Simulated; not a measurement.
# Lu2Sr2Cu2S5, PBE: a self-consistent calculation at fixed positions

Program: an electronic-structure code (development build), plane waves with its own PAW datasets. The cell is a crystal's, with a point defect. It was generated, and needn't be a real material.

## Input

Lengths are in Å, energies in eV and positions fractional. Keys for the starting density, mixing and convergence are left out.

```yaml
crystal:
  lattice:
    - [3.902243, -0.064507, -0.011901]
    - [2.057921, -6.454451, 0.024013]
    - [0.030493, 0.04637, -10.042353]
  atoms:
    - { symbol: Lu, position: [0.97189, 0.000889, 0.991656] }
    - { symbol: Lu, position: [0.980575, 0.026982, 0.510887] }
    - { symbol: Sr, position: [0.759031, 0.5294, 0.754856] }
    - { symbol: Sr, position: [0.263321, 0.508204, 0.257855] }
    - { symbol: Cu, position: [0.468879, 0.079402, 0.735712] }
    - { symbol: Cu, position: [0.554566, 0.932227, 0.232361] }
    - { symbol: S, position: [0.371302, 0.25451, 0.941729] }
    - { symbol: S, position: [0.651634, 0.746577, 0.454066] }
    - { symbol: S, position: [0.670968, 0.704298, 0.069099] }
    - { symbol: S, position: [0.372941, 0.25951, 0.558609] }
    - { symbol: S, position: [0.054153, 0.848819, 0.7452] }
kpoints:
  mp_grid: { grid: [5, 3, 2], shift: [0.0, 0.5, 0.5] }
magnetization:
  spin_polarized: false
scf:
  occupations: { method: fermi_dirac }
  lower_state_search: "off"
hamiltonian:
  pseudopotentials: { kind: paw }
  xc: pbe
basis:
  ecutwfc: 420
```

## Result

- Free energy: -54329.0515 eV per cell, -4939.0047 eV per atom (its zero depends on the PAW datasets)
- Energy extrapolated to zero smearing: -54329.0392 eV per cell
- Valence electrons: 138
- k-points at the start of the run: 15
- Spin: not polarised

Electrons near each atom are the smooth valence density's integral over a sphere (radii in Å: Lu 1.40, Sr 1.40, Cu 1.40, S 1.32). The spheres may overlap, only waves up to 11 Å⁻¹ are summed, and the values aren't ionic charges.

| Atom | Electrons |
|---|---|
| Lu 1 | 22.89 |
| Lu 2 | 23.00 |
| Sr 3 | 8.03 |
| Sr 4 | 7.98 |
| Cu 5 | 18.90 |
| Cu 6 | 18.47 |
| S 7 | 5.46 |
| S 8 | 5.38 |
| S 9 | 5.44 |
| S 10 | 5.63 |
| S 11 | 5.54 |

Long-wave Fourier components of the smooth valence density, as its integral over the cell times exp(-iG·r), in electrons:

| h k l | d, Å | Re | Im |
|---|---|---|---|
| 0 0 1 | 10.042 | -0.23 | 8.50 |
| 0 1 0 | 6.419 | 61.6 | 0.80 |
| 0 1 -1 | 5.432 | -17.7 | -0.73 |
| 0 1 1 | 5.386 | 17.2 | 9.70 |
| 0 0 2 | 5.021 | 3.53 | -7.68 |
| 0 1 -2 | 3.973 | 18.6 | -0.25 |
| 0 1 2 | 3.937 | 19.3 | -13.4 |
| 1 1 0 | 3.767 | -1.01 | 8.61 |
| 1 0 0 | 3.698 | 1.84 | 7.71 |
| 1 1 1 | 3.531 | -1.02 | 6.34 |
| 1 1 -1 | 3.523 | 0.14 | -0.92 |
| 1 0 1 | 3.480 | 1.93 | 7.33 |
| 1 0 -1 | 3.461 | -1.96 | -2.62 |
| 0 0 3 | 3.347 | -1.48 | 3.51 |

This state isn't known to be the ground state.
